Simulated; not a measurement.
# Au8Cl15, PBE: a self-consistent calculation at fixed positions

Program: an electronic-structure code (development build), plane waves with its own PAW datasets. The cell is a crystal's, with a point defect. It was generated, and needn't be a real material.

## Input

Lengths are in Å, energies in eV and positions fractional. Keys for the starting density, mixing and convergence are left out.

```yaml
crystal:
  lattice:
    - [7.523321, 0.055093, -0.051455]
    - [-3.713948, 6.54541, -0.00175]
    - [-0.079179, -0.048823, 11.885659]
  atoms:
    - { symbol: Au, position: [0.99587, 0.983554, 0.99802] }
    - { symbol: Au, position: [0.010525, 0.495595, 0.003314] }
    - { symbol: Au, position: [0.496762, 0.011717, 0.001496] }
    - { symbol: Au, position: [0.494364, 0.000691, 0.497118] }
    - { symbol: Au, position: [0.501096, 0.504195, 0.997908] }
    - { symbol: Au, position: [0.511722, 0.508652, 0.491919] }
    - { symbol: Au, position: [0.998519, 0.991141, 0.503592] }
    - { symbol: Au, position: [0.010161, 0.507539, 0.505142] }
    - { symbol: Cl, position: [0.163409, 0.31928, 0.12506] }
    - { symbol: Cl, position: [0.669776, 0.335174, 0.123868] }
    - { symbol: Cl, position: [0.672159, 0.328448, 0.626191] }
    - { symbol: Cl, position: [0.651868, 0.83172, 0.125279] }
    - { symbol: Cl, position: [0.667263, 0.831671, 0.629579] }
    - { symbol: Cl, position: [0.173819, 0.332363, 0.628906] }
    - { symbol: Cl, position: [0.167356, 0.828575, 0.629043] }
    - { symbol: Cl, position: [0.832715, 0.180947, 0.367345] }
    - { symbol: Cl, position: [0.840376, 0.680047, 0.378568] }
    - { symbol: Cl, position: [0.341872, 0.172954, 0.373239] }
    - { symbol: Cl, position: [0.353284, 0.170123, 0.882149] }
    - { symbol: Cl, position: [0.339753, 0.662631, 0.377371] }
    - { symbol: Cl, position: [0.339447, 0.666316, 0.879501] }
    - { symbol: Cl, position: [0.833739, 0.164905, 0.875406] }
    - { symbol: Cl, position: [0.841858, 0.662796, 0.872253] }
kpoints:
  mp_grid: { grid: [3, 3, 2], shift: [0.5, 0.0, 0.5] }
magnetization:
  spin_polarized: false
scf:
  occupations: { method: fermi_dirac }
  lower_state_search: "off"
hamiltonian:
  pseudopotentials: { kind: paw }
  xc: pbe
basis:
  ecutwfc: 420
```

## Result

- Free energy: -121387.1829 eV per cell, -5277.7036 eV per atom (its zero depends on the PAW datasets)
- Energy extrapolated to zero smearing: -121386.5717 eV per cell
- Valence electrons: 257
- k-points at the start of the run: 9
- Spin: not polarised

Electrons near each atom are the smooth valence density's integral over a sphere (radii in Å: Au 1.40, Cl 1.28). The spheres may overlap, only waves up to 11 Å⁻¹ are summed, and the values aren't ionic charges.

| Atom | Electrons |
|---|---|
| Au 1 | 17.57 |
| Au 2 | 17.59 |
| Au 3 | 17.65 |
| Au 4 | 17.59 |
| Au 5 | 17.64 |
| Au 6 | 17.62 |
| Au 7 | 17.59 |
| Au 8 | 17.60 |
| Cl 9 | 6.11 |
| Cl 10 | 6.11 |
| Cl 11 | 6.10 |
| Cl 12 | 6.10 |
| Cl 13 | 6.10 |
| Cl 14 | 6.09 |
| Cl 15 | 6.13 |
| Cl 16 | 6.08 |
| Cl 17 | 6.15 |
| Cl 18 | 6.12 |
| Cl 19 | 6.16 |
| Cl 20 | 6.14 |
| Cl 21 | 6.12 |
| Cl 22 | 6.15 |
| Cl 23 | 6.10 |

Long-wave Fourier components of the smooth valence density, as its integral over the cell times exp(-iG·r), in electrons:

| h k l | d, Å | Re | Im |
|---|---|---|---|
| 0 0 1 | 11.884 | -3.89 | 4.47 |
| 0 1 0 | 6.572 | -3.28 | -2.77 |
| 1 0 0 | 6.570 | -4.07 | 4.47 |
| 1 -1 0 | 6.488 | 2.09 | 2.63 |
| 0 0 2 | 5.942 | 131 | 6.15 |
| 1 0 -1 | 5.789 | -5.63 | -1.25 |
| 0 1 -1 | 5.771 | 2.77 | -8.32 |
| 0 1 1 | 5.732 | -5.83 | -3.82 |
| 1 -1 -1 | 5.713 | -2.18 | 6.19 |
| 1 0 1 | 5.712 | 0.63 | 6.80 |
| 1 -1 1 | 5.677 | 5.36 | 1.81 |
| 1 0 -2 | 4.442 | -4.12 | -0.04 |
| 0 1 -2 | 4.426 | 3.87 | 1.53 |
| 1 -1 -2 | 4.399 | -4.67 | -2.84 |

This state isn't known to be the ground state.
